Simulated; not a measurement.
# BaF6Cr, revPBE: a self-consistent calculation at fixed positions

Program: an electronic-structure code (development build), plane waves with its own PAW datasets. The cell is strained, with displaced atoms. It was generated, and needn't be a real material.

## Input

Lengths are in Å, energies in eV and positions fractional. Keys for the starting density, mixing and convergence are left out.

```yaml
crystal:
  lattice:
    - [3.645037, 2.080455, 2.39068]
    - [-3.686974, 2.153827, 2.390026]
    - [0.042573, -4.188986, 2.350075]
  atoms:
    - { symbol: Ba, position: [0.492057, 0.49732, 0.494825] }
    - { symbol: F, position: [0.261917, 0.899783, 0.256539] }
    - { symbol: F, position: [0.245826, 0.254806, 0.893794] }
    - { symbol: F, position: [0.896885, 0.26106, 0.258629] }
    - { symbol: F, position: [0.742064, 0.100998, 0.739952] }
    - { symbol: F, position: [0.108112, 0.741834, 0.73973] }
    - { symbol: F, position: [0.733282, 0.748176, 0.09633] }
    - { symbol: Cr, position: [0.003897, 0.000526, 0.006176] }
kpoints:
  mp_grid: { grid: [4, 4, 4], shift: [0.5, 0.0, 0.0] }
magnetization:
  spin_polarized: false
scf:
  occupations: { method: fermi_dirac }
  lower_state_search: "off"
hamiltonian:
  pseudopotentials: { kind: paw }
  xc: revpbe
basis:
  ecutwfc: 420
```

## Result

- Free energy: -14203.2345 eV per cell, -1775.4043 eV per atom (its zero depends on the PAW datasets)
- Energy extrapolated to zero smearing: -14203.0566 eV per cell
- Valence electrons: 66
- k-points at the start of the run: 32
- Spin: not polarised

Electrons near each atom are the smooth valence density's integral over a sphere (radii in Å: Ba 1.40, F 0.96, Cr 1.40). The spheres may overlap, only waves up to 11 Å⁻¹ are summed, and the values aren't ionic charges.

| Atom | Electrons |
|---|---|
| Ba 1 | 7.32 |
| F 2 | 6.74 |
| F 3 | 6.75 |
| F 4 | 6.74 |
| F 5 | 6.72 |
| F 6 | 6.74 |
| F 7 | 6.74 |
| Cr 8 | 15.58 |

Long-wave Fourier components of the smooth valence density, as its integral over the cell times exp(-iG·r), in electrons:

| h k l | d, Å | Re | Im |
|---|---|---|---|
| 0 1 0 | 4.775 | 14.6 | -0.16 |
| 1 0 0 | 4.730 | 14.0 | -0.74 |
| 0 0 1 | 4.694 | 14.1 | -0.29 |
| 0 1 -1 | 3.678 | 12.0 | 0.50 |
| 1 -1 0 | 3.665 | 11.2 | 0.97 |
| 1 0 -1 | 3.615 | 11.3 | -0.15 |
| 1 1 0 | 3.120 | 14.3 | -0.87 |
| 1 0 1 | 3.106 | 14.4 | 0.27 |
| 0 1 1 | 3.092 | 14.4 | 0.04 |
| 1 -1 1 | 2.910 | 15.0 | 0.12 |
| 1 1 -1 | 2.897 | 14.6 | -0.72 |
| 1 -1 -1 | 2.868 | 15.1 | 0.46 |
| 0 2 0 | 2.387 | -6.16 | 0.35 |
| 1 1 1 | 2.377 | -18.4 | -1.21 |

This state isn't known to be the ground state.
